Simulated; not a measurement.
# KAg2PS4, PBE: a self-consistent calculation at fixed positions

Program: an electronic-structure code (development build), plane waves with its own PAW datasets. The cell is strained, with displaced atoms. It was generated, and needn't be a real material.

## Input

Lengths are in Å, energies in eV and positions fractional. Keys for the starting density, mixing and convergence are left out.

```yaml
crystal:
  lattice:
    - [-3.317027, 3.304876, 4.092068]
    - [3.300918, -3.299651, 4.07471]
    - [3.317958, 3.300582, -4.087818]
  atoms:
    - { symbol: K, position: [0.481037, 0.48697, 0.016141] }
    - { symbol: Ag, position: [0.745336, 0.268128, 0.500298] }
    - { symbol: Ag, position: [0.246993, 0.733314, 0.484502] }
    - { symbol: P, position: [0.97608, 0.976112, 0.984997] }
    - { symbol: S, position: [0.320712, 0.306775, 0.323713] }
    - { symbol: S, position: [0.687416, 0.045577, 0.992158] }
    - { symbol: S, position: [0.936345, 0.930053, 0.614664] }
    - { symbol: S, position: [0.0415, 0.674093, 0.996763] }
kpoints:
  mp_grid: { grid: [4, 4, 4], shift: [0.0, 0.5, 0.5] }
magnetization:
  spin_polarized: false
scf:
  occupations: { method: fermi_dirac }
  lower_state_search: "off"
hamiltonian:
  pseudopotentials: { kind: paw }
  xc: pbe
basis:
  ecutwfc: 420
```

## Result

- Free energy: -21086.1785 eV per cell, -2635.7723 eV per atom (its zero depends on the PAW datasets)
- Energy extrapolated to zero smearing: -21086.1785 eV per cell
- Valence electrons: 76
- k-points at the start of the run: 32
- Spin: not polarised

Electrons near each atom are the smooth valence density's integral over a sphere (radii in Å: K 1.40, Ag 1.40, P 1.39, S 1.32). The spheres may overlap, only waves up to 11 Å⁻¹ are summed, and the values aren't ionic charges.

| Atom | Electrons |
|---|---|
| K 1 | 7.86 |
| Ag 2 | 18.01 |
| Ag 3 | 17.99 |
| P 4 | 5.77 |
| S 5 | 5.49 |
| S 6 | 5.61 |
| S 7 | 5.43 |
| S 8 | 5.57 |

Long-wave Fourier components of the smooth valence density, as the integral over the cell of the density times exp(-iG·r), in electrons:

| h k l | d, Å | Re | Im |
|---|---|---|---|
| 1 0 -1 | 5.152 | 3.70 | -2.43 |
| 1 0 0 | 5.139 | 1.06 | 0.34 |
| 0 1 -1 | 5.133 | 3.37 | -2.34 |
| 0 1 0 | 5.132 | -2.45 | 0.37 |
| 0 0 1 | 4.676 | -18.4 | -2.62 |
| 1 -1 0 | 4.675 | -18.5 | -1.03 |
| 1 1 -1 | 4.083 | -23.6 | 3.34 |
| 1 -1 -1 | 3.309 | 26.6 | 1.23 |
| 1 -1 1 | 3.303 | 26.4 | 1.39 |
| 2 0 -1 | 3.081 | 31.2 | -6.38 |
| 1 1 -2 | 3.079 | 32.5 | 8.16 |
| 1 1 0 | 3.073 | 31.2 | 11.4 |
| 0 2 -1 | 3.070 | 31.9 | -8.89 |
| 2 -1 -1 | 2.785 | -9.23 | -6.57 |

This state isn't known to be the ground state.
